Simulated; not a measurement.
# Zr, r2SCAN: a self-consistent calculation at fixed positions

Program: an electronic-structure code (development build), plane waves with its own PAW datasets. The system is an isolated atom, molecule or cluster in a periodic box.

## Input

Lengths are in Å, energies in eV and positions fractional. Keys for the starting density, mixing and convergence are left out.

```yaml
crystal:
  lattice:
    - [8.7633, 0.0, 0.0]
    - [0.0, 8.905933, 0.0]
    - [0.0, 0.0, 8.958465]
  atoms:
    - { symbol: Zr, position: [0.5, 0.5, 0.5], spin: 2.0 }
kpoints:
  mp_grid: { grid: [1, 1, 1], shift: [0.0, 0.0, 0.0] }
magnetization:
  spin_polarized: true
scf:
  occupations: { method: fermi_dirac }
hamiltonian:
  pseudopotentials: { kind: paw }
  xc: r2scan
basis:
  ecutwfc: 500
```

## Result

- Free energy: -4189.3969 eV per cell, -4189.3969 eV per atom (its zero depends on the PAW datasets)
- Energy extrapolated to zero smearing: -4189.3952 eV per cell
- Valence electrons: 12
- k-points at the start of the run: 1 (the crystal's symmetry wasn't imposed)
- Spin: collinear
- Total spin moment of the cell: about 4.0 μB

Electrons near each atom are the smooth valence density's integral over a sphere (radii in Å: Zr 1.40). The spheres may overlap, only waves up to 11 Å⁻¹ are summed, and the values aren't ionic charges. The spin moments are the program's own, from other spheres that don't overlap.

| Atom | Electrons | Spin moment, μB |
|---|---|---|
| Zr 1 | 10.00 | 3.96 |

Long-wave Fourier components of the smooth valence density, as its integral over the cell times exp(-iG·r), in electrons:

| h k l | d, Å | Re | Im |
|---|---|---|---|
| 0 0 1 | 8.959 | -10.8 | 0.00 |
| 0 1 0 | 8.906 | -10.8 | 0.00 |
| 1 0 0 | 8.763 | -10.8 | 0.00 |
| 0 1 1 | 6.316 | 9.89 | 0.00 |
| 0 1 -1 | 6.316 | 9.88 | 0.00 |
| 1 0 1 | 6.264 | 9.84 | 0.00 |
| 1 0 -1 | 6.264 | 9.86 | 0.00 |
| 1 1 0 | 6.246 | 9.85 | 0.00 |
| 1 -1 0 | 6.246 | 9.83 | 0.00 |
| 1 1 1 | 5.124 | -9.03 | 0.00 |
| 1 1 -1 | 5.124 | -9.03 | 0.00 |
| 1 -1 1 | 5.124 | -9.09 | 0.00 |
| 1 -1 -1 | 5.124 | -9.03 | 0.00 |
| 0 0 2 | 4.479 | 8.47 | 0.00 |

This state isn't known to be the ground state.
